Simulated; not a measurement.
# TbPd2Si2, PBE: a self-consistent calculation at fixed positions

Program: an electronic-structure code (development build), plane waves with its own PAW datasets. The cell is strained, with displaced atoms. It was generated, and needn't be a real material.

## Input

Lengths are in Å, energies in eV and positions fractional. Keys for the starting density, mixing and convergence are left out.

```yaml
crystal:
  lattice:
    - [0.017066, 4.212855, 0.09306]
    - [4.102535, 0.017066, 0.033438]
    - [2.019062, 2.001584, -4.847723]
  atoms:
    - { symbol: Tb, position: [0.950267, 0.020276, 0.979442] }
    - { symbol: Pd, position: [0.809318, 0.208919, 0.477144] }
    - { symbol: Pd, position: [0.213055, 0.814435, 0.548757] }
    - { symbol: Si, position: [0.338236, 0.369904, 0.260502] }
    - { symbol: Si, position: [0.616506, 0.625105, 0.829902] }
kpoints:
  mp_grid: { grid: [5, 5, 4], shift: [0.0, 0.0, 0.5] }
magnetization:
  spin_polarized: true
scf:
  occupations: { method: fermi_dirac, width: 0.0675 }
hamiltonian:
  pseudopotentials: { kind: paw }
  xc: pbe
basis:
  ecutwfc: 420
```

## Result

- Free energy: -25162.9116 eV per cell, -5032.5823 eV per atom (its zero depends on the PAW datasets)
- Energy extrapolated to zero smearing: -25162.8637 eV per cell
- Valence electrons: 63
- k-points at the start of the run: 50
- Spin: collinear
- Total spin moment of the cell: about 5.9 μB

Electrons near each atom are the smooth valence density's integral over a sphere (radii in Å: Tb 1.40, Pd 1.40, Si 1.40). The spheres may overlap, only waves up to 11 Å⁻¹ are summed, and the values aren't ionic charges. The spin moments are the program's own, from other spheres that don't overlap.

| Atom | Electrons | Spin moment, μB |
|---|---|---|
| Tb 1 | 16.86 | 5.83 |
| Pd 2 | 17.79 | 0.01 |
| Pd 3 | 17.76 | 0.01 |
| Si 4 | 4.23 | 0.00 |
| Si 5 | 3.84 | -0.01 |

Long-wave Fourier components of the smooth valence density, as its integral over the cell times exp(-iG·r), in electrons:

| h k l | d, Å | Re | Im |
|---|---|---|---|
| 0 0 1 | 4.907 | -13.2 | 4.06 |
| 1 0 0 | 3.933 | 18.9 | 3.34 |
| 1 0 1 | 3.807 | 6.83 | 6.60 |
| 0 1 0 | 3.807 | 19.7 | -2.40 |
| 0 1 1 | 3.763 | -3.75 | 3.07 |
| 1 1 1 | 2.949 | -8.95 | 8.30 |
| 1 -1 0 | 2.927 | -6.13 | 5.00 |
| 1 0 -1 | 2.641 | 0.37 | 2.13 |
| 0 1 -1 | 2.578 | 8.23 | -2.38 |
| 1 1 0 | 2.577 | 29.9 | -1.12 |
| 0 1 2 | 2.538 | 23.8 | -2.16 |
| 1 -1 -1 | 2.536 | 22.5 | 4.20 |
| 1 0 2 | 2.528 | 5.64 | 5.99 |
| 1 -1 1 | 2.492 | 26.5 | 3.81 |

This state isn't known to be the ground state. An open f shell has many self-consistent states, and a run often ends in a higher one.
